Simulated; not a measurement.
# CaSnB2N6, PBE: a self-consistent calculation at fixed positions

Program: an electronic-structure code (development build), plane waves with its own PAW datasets. The cell is a known structure type with other elements put in, at an estimated volume. It was generated, and needn't be a real material.

## Input

Lengths are in Å, energies in eV and positions fractional. Keys for the starting density, mixing and convergence are left out.

```yaml
crystal:
  lattice:
    - [2.414663, 4.182317, 0.0]
    - [-2.414663, 4.182317, 0.0]
    - [-2.414663, 1.394103, 5.328363]
  atoms:
    - { symbol: Ca, position: [0.0, 0.0, 0.0] }
    - { symbol: Sn, position: [0.5, 0.0, 0.5] }
    - { symbol: B, position: [0.2395, 0.521, 0.7185] }
    - { symbol: B, position: [0.7605, 0.479, 0.2815] }
    - { symbol: "N", position: [0.508, 0.219, 0.7251] }
    - { symbol: "N", position: [0.273, 0.7829, 0.7251] }
    - { symbol: "N", position: [0.9441, 0.5479, 0.7251] }
    - { symbol: "N", position: [0.492, 0.781, 0.2749] }
    - { symbol: "N", position: [0.727, 0.2171, 0.2749] }
    - { symbol: "N", position: [0.0559, 0.4521, 0.2749] }
kpoints:
  mp_grid: { grid: [5, 5, 4], shift: [0.0, 0.0, 0.5] }
magnetization:
  spin_polarized: false
scf:
  occupations: { method: methfessel_paxton, width: 0.234 }
  lower_state_search: "off"
hamiltonian:
  pseudopotentials: { kind: paw }
  xc: pbe
total_charge: 1
basis:
  ecutwfc: 420
```

## Result

- Free energy: -10458.2822 eV per cell, -1045.8282 eV per atom (its zero depends on the PAW datasets)
- Energy extrapolated to zero smearing: -10458.2773 eV per cell
- Valence electrons: 59
- k-points at the start of the run: 50
- Spin: not polarised

Electrons near each atom are the smooth valence density's integral over a sphere (radii in Å: Ca 1.40, Sn 1.40, B 1.15, N 1.02). The spheres may overlap, only waves up to 11 Å⁻¹ are summed, and the values aren't ionic charges.

| Atom | Electrons |
|---|---|
| Ca 1 | 8.64 |
| Sn 2 | 13.05 |
| B 3 | 5.19 |
| B 4 | 5.19 |
| N 5 | 4.94 |
| N 6 | 4.94 |
| N 7 | 4.94 |
| N 8 | 4.94 |
| N 9 | 4.94 |
| N 10 | 4.94 |

Long-wave Fourier components of the smooth valence density, as its integral over the cell times exp(-iG·r), in electrons:

| h k l | d, Å | Re | Im |
|---|---|---|---|
| 0 0 1 | 5.328 | -8.30 | 0.00 |
| 0 1 1 | 4.046 | -4.33 | 0.00 |
| 1 0 0 | 4.046 | -4.33 | 0.00 |
| 1 1 0 | 4.046 | -4.33 | 0.00 |
| 0 1 0 | 3.706 | 8.41 | 0.00 |
| 1 0 -1 | 3.706 | 8.41 | 0.00 |
| 1 1 1 | 3.706 | 8.41 | 0.00 |
| 0 1 2 | 2.889 | 19.8 | 0.00 |
| 1 1 -1 | 2.889 | 19.8 | 0.00 |
| 1 0 1 | 2.889 | 19.8 | 0.00 |
| 0 0 2 | 2.664 | -6.94 | 0.00 |
| 0 1 -1 | 2.540 | 0.74 | 0.00 |
| 1 0 -2 | 2.540 | 0.74 | 0.00 |
| 1 1 2 | 2.540 | 0.74 | 0.00 |

This state isn't known to be the ground state.
